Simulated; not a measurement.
# Pd3Tl3Y3, PBE: a self-consistent calculation at fixed positions

Program: an electronic-structure code (development build), plane waves with its own PAW datasets. The cell is strained, with displaced atoms. It was generated, and needn't be a real material.

## Input

Lengths are in Å, energies in eV and positions fractional. Keys for the starting density, mixing and convergence are left out.

```yaml
crystal:
  lattice:
    - [3.844616, 6.514883, -0.020042]
    - [-3.768883, 6.471159, 0.124696]
    - [-0.070071, 0.029252, 3.750375]
  atoms:
    - { symbol: Pd, position: [0.003408, 0.002471, 0.503722] }
    - { symbol: Tl, position: [0.249125, 0.757093, 0.018695] }
    - { symbol: Tl, position: [0.752888, 0.002383, 0.993257] }
    - { symbol: Tl, position: [0.004173, 0.246465, 0.997011] }
    - { symbol: Pd, position: [0.332228, 0.334742, 0.006862] }
    - { symbol: Pd, position: [0.664938, 0.666971, 0.994668] }
    - { symbol: "Y", position: [0.573275, 0.414796, 0.485969] }
    - { symbol: "Y", position: [0.406171, 0.998864, 0.508425] }
    - { symbol: "Y", position: [0.996535, 0.58308, 0.49293] }
kpoints:
  mp_grid: { grid: [3, 3, 5], shift: [0.0, 0.0, 0.5] }
magnetization:
  spin_polarized: false
scf:
  occupations: { method: fermi_dirac, width: 0.0117 }
  lower_state_search: "off"
hamiltonian:
  pseudopotentials: { kind: paw }
  xc: pbe
basis:
  ecutwfc: 420
```

## Result

- Free energy: -66801.9528 eV per cell, -7422.4392 eV per atom (its zero depends on the PAW datasets)
- Energy extrapolated to zero smearing: -66801.9505 eV per cell
- Valence electrons: 126
- k-points at the start of the run: 23
- Spin: not polarised

Electrons near each atom are the smooth valence density's integral over a sphere (radii in Å: Pd 1.40, Tl 1.40, Y 1.40). The spheres may overlap, only waves up to 11 Å⁻¹ are summed, and the values aren't ionic charges.

| Atom | Electrons |
|---|---|
| Pd 1 | 17.65 |
| Tl 2 | 11.57 |
| Tl 3 | 11.53 |
| Tl 4 | 11.58 |
| Pd 5 | 17.43 |
| Pd 6 | 17.40 |
| Y 7 | 8.93 |
| Y 8 | 8.92 |
| Y 9 | 8.91 |

Long-wave Fourier components of the smooth valence density, as its integral over the cell times exp(-iG·r), in electrons:

| h k l | d, Å | Re | Im |
|---|---|---|---|
| 1 0 0 | 6.599 | 4.75 | -1.61 |
| 0 1 0 | 6.531 | 5.20 | -0.38 |
| 1 1 0 | 6.492 | 5.19 | -1.17 |
| 1 -1 0 | 3.804 | 25.1 | 4.42 |
| 2 1 0 | 3.782 | 22.1 | -5.51 |
| 0 0 1 | 3.748 | 19.4 | -0.82 |
| 1 2 0 | 3.743 | 25.8 | 2.98 |
| 0 1 1 | 3.309 | -12.8 | 1.75 |
| 2 0 0 | 3.300 | 3.95 | 0.04 |
| 1 0 -1 | 3.294 | -11.5 | 0.10 |
| 1 1 1 | 3.269 | -12.1 | -0.91 |
| 0 2 0 | 3.265 | 4.00 | 0.03 |
| 2 2 0 | 3.246 | 3.02 | 0.34 |
| 1 0 1 | 3.225 | -14.6 | 0.98 |

This state isn't known to be the ground state.
